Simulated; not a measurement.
# CoAgF3, r2SCANh: a self-consistent calculation at fixed positions

Program: an electronic-structure code (development build), plane waves with its own PAW datasets. The cell is a known structure type with other elements put in, then strained and with its atoms displaced. It was generated, and needn't be a real material.

## Input

Lengths are in Å, energies in eV and positions fractional. Keys for the starting density, mixing and convergence are left out.

```yaml
crystal:
  lattice:
    - [3.788406, 0.041342, -0.051975]
    - [0.041342, 3.802399, -0.034756]
    - [-0.051975, -0.034756, 3.779501]
  atoms:
    - { symbol: Co, position: [0.52561, 0.538603, 0.447019], spin: 3.0 }
    - { symbol: Ag, position: [0.97698, 0.969368, 0.028832] }
    - { symbol: F, position: [0.495783, 0.503602, 0.982477] }
    - { symbol: F, position: [0.988385, 0.543579, 0.564926] }
    - { symbol: F, position: [0.463521, 0.972595, 0.509452] }
kpoints:
  mp_grid: { grid: [3, 3, 3], shift: [0, 0, 0] }
magnetization:
  spin_polarized: true
scf:
  occupations: { method: fermi_dirac }
hamiltonian:
  pseudopotentials: { kind: paw }
  xc: r2scanh
basis:
  ecutwfc: 500
```

## Result

The hybrid ran on the mesh above. Its free energy and density were then corrected to a 5×5×5 mesh, by adding the change that an r2SCAN run showed between the two meshes.

- Free energy: -15161.9001 eV per cell, -3032.3800 eV per atom (its zero depends on the PAW datasets)
- Valence electrons: 57
- k-points at the start of the run: 14
- Spin: collinear
- Total spin moment of the cell: about 3.0 μB

Electrons near each atom are the smooth valence density's integral over a sphere (radii in Å: Co 1.39, Ag 1.40, F 0.96). The spheres may overlap, only waves up to 11 Å⁻¹ are summed, and the values aren't ionic charges. The spin moments are the program's own, from other spheres that don't overlap.

| Atom | Electrons | Spin moment, μB |
|---|---|---|
| Co 1 | 18.19 | 2.37 |
| Ag 2 | 17.81 | 0.01 |
| F 3 | 6.86 | 0.08 |
| F 4 | 6.84 | 0.08 |
| F 5 | 6.89 | 0.09 |

Long-wave Fourier components of the smooth valence density, as the integral over the cell of the density times exp(-iG·r), in electrons:

| h k l | d, Å | Re | Im |
|---|---|---|---|
| 0 1 0 | 3.801 | -4.99 | 8.88 |
| 1 0 0 | 3.787 | -5.07 | 3.20 |
| 0 0 1 | 3.778 | -4.27 | -3.67 |
| 1 1 0 | 2.712 | 17.3 | -1.75 |
| 1 0 -1 | 2.712 | 16.8 | -2.36 |
| 0 1 -1 | 2.704 | 15.8 | -1.99 |
| 0 1 1 | 2.656 | 17.0 | -3.06 |
| 1 -1 0 | 2.655 | 18.4 | -1.40 |
| 1 0 1 | 2.639 | 18.1 | 3.43 |
| 1 1 -1 | 2.237 | 13.6 | 14.5 |
| 1 -1 -1 | 2.179 | 11.4 | 7.11 |
| 1 1 1 | 2.170 | 11.1 | 1.67 |
| 1 -1 1 | 2.165 | 12.8 | -5.90 |
| 0 2 0 | 1.901 | 26.2 | -2.18 |

This state isn't known to be the ground state. The atoms' spin moments are those before the correction to the finer mesh. A hybrid can settle in a wrong state on a partly filled d or f shell, so these values are doubtful.
